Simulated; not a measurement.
# Ir3S2Sn2, PBE with spin-orbit coupling: a self-consistent calculation at fixed positions

Program: an electronic-structure code (development build), plane waves with its own PAW datasets. The cell is a known structure type with other elements put in, at an estimated volume. It was generated, and needn't be a real material.

## Input

Lengths are in Å, energies in eV and positions fractional. Keys for the starting density, mixing and convergence are left out.

```yaml
crystal:
  lattice:
    - [2.772894, 4.802788, 0.0]
    - [-2.772894, 4.802788, 0.0]
    - [0.0, -3.201856, 4.529671]
  atoms:
    - { symbol: Ir, position: [0.0, 0.0, 0.5], spin: 1, spin_axis: [0.0, -0.57722, 0.81659] }
    - { symbol: Ir, position: [0.5, 0.0, 0.5], spin: 1, spin_axis: [0.0, -0.57722, 0.81659] }
    - { symbol: Ir, position: [0.0, 0.5, 0.5], spin: 1, spin_axis: [0.0, -0.57722, 0.81659] }
    - { symbol: S, position: [0.283, 0.283, 0.849] }
    - { symbol: S, position: [0.717, 0.717, 0.151] }
    - { symbol: Sn, position: [0.5, 0.5, 0.5] }
    - { symbol: Sn, position: [0.0, 0.0, 0.0] }
kpoints:
  mp_grid: { grid: [4, 4, 4], shift: [0.0, 0.0, 0.0] }
magnetization:
  noncollinear: true
  spin_orbit: true
scf:
  occupations: { method: fermi_dirac, width: 0.0525 }
hamiltonian:
  pseudopotentials: { kind: paw_fr }
  xc: pbe
basis:
  ecutwfc: 420
```

## Result

- Free energy: -49759.2709 eV per cell, -7108.4673 eV per atom (its zero depends on the PAW datasets)
- Energy extrapolated to zero smearing: -49759.2619 eV per cell
- Valence electrons: 91
- k-points at the start of the run: 24
- Spin: spinor wavefunctions, with every site's spin moment under 0.01 μB

Electrons near each atom are the smooth valence density's integral over a sphere (radii in Å: Ir 1.40, S 1.32, Sn 1.40). The spheres may overlap, only waves up to 11 Å⁻¹ are summed, and the values aren't ionic charges.

| Atom | Electrons |
|---|---|
| Ir 1 | 16.42 |
| Ir 2 | 16.42 |
| Ir 3 | 16.42 |
| S 4 | 5.87 |
| S 5 | 5.87 |
| Sn 6 | 12.33 |
| Sn 7 | 12.33 |

Long-wave Fourier components of the smooth valence density, as its integral over the cell times exp(-iG·r), in electrons:

| h k l | d, Å | Re | Im |
|---|---|---|---|
| 0 0 1 | 4.530 | -35.0 | 0.00 |
| 0 1 0 | 4.528 | 11.6 | 0.00 |
| 1 0 0 | 4.528 | 11.6 | 0.00 |
| 1 1 -1 | 4.528 | 11.6 | 0.00 |
| 0 1 -1 | 3.922 | 0.79 | 0.00 |
| 1 0 -1 | 3.922 | 0.79 | 0.00 |
| 1 1 0 | 3.922 | 0.79 | 0.00 |
| 0 1 1 | 2.773 | 8.93 | 0.00 |
| 1 0 1 | 2.773 | 8.93 | 0.00 |
| 1 1 -2 | 2.773 | 8.93 | 0.00 |
| 1 -1 0 | 2.773 | 10.3 | 0.00 |
| 1 2 -1 | 2.773 | 10.3 | 0.00 |
| 2 1 -1 | 2.773 | 10.3 | 0.00 |
| 1 1 1 | 2.365 | 4.60 | 0.00 |

This state isn't known to be the ground state.
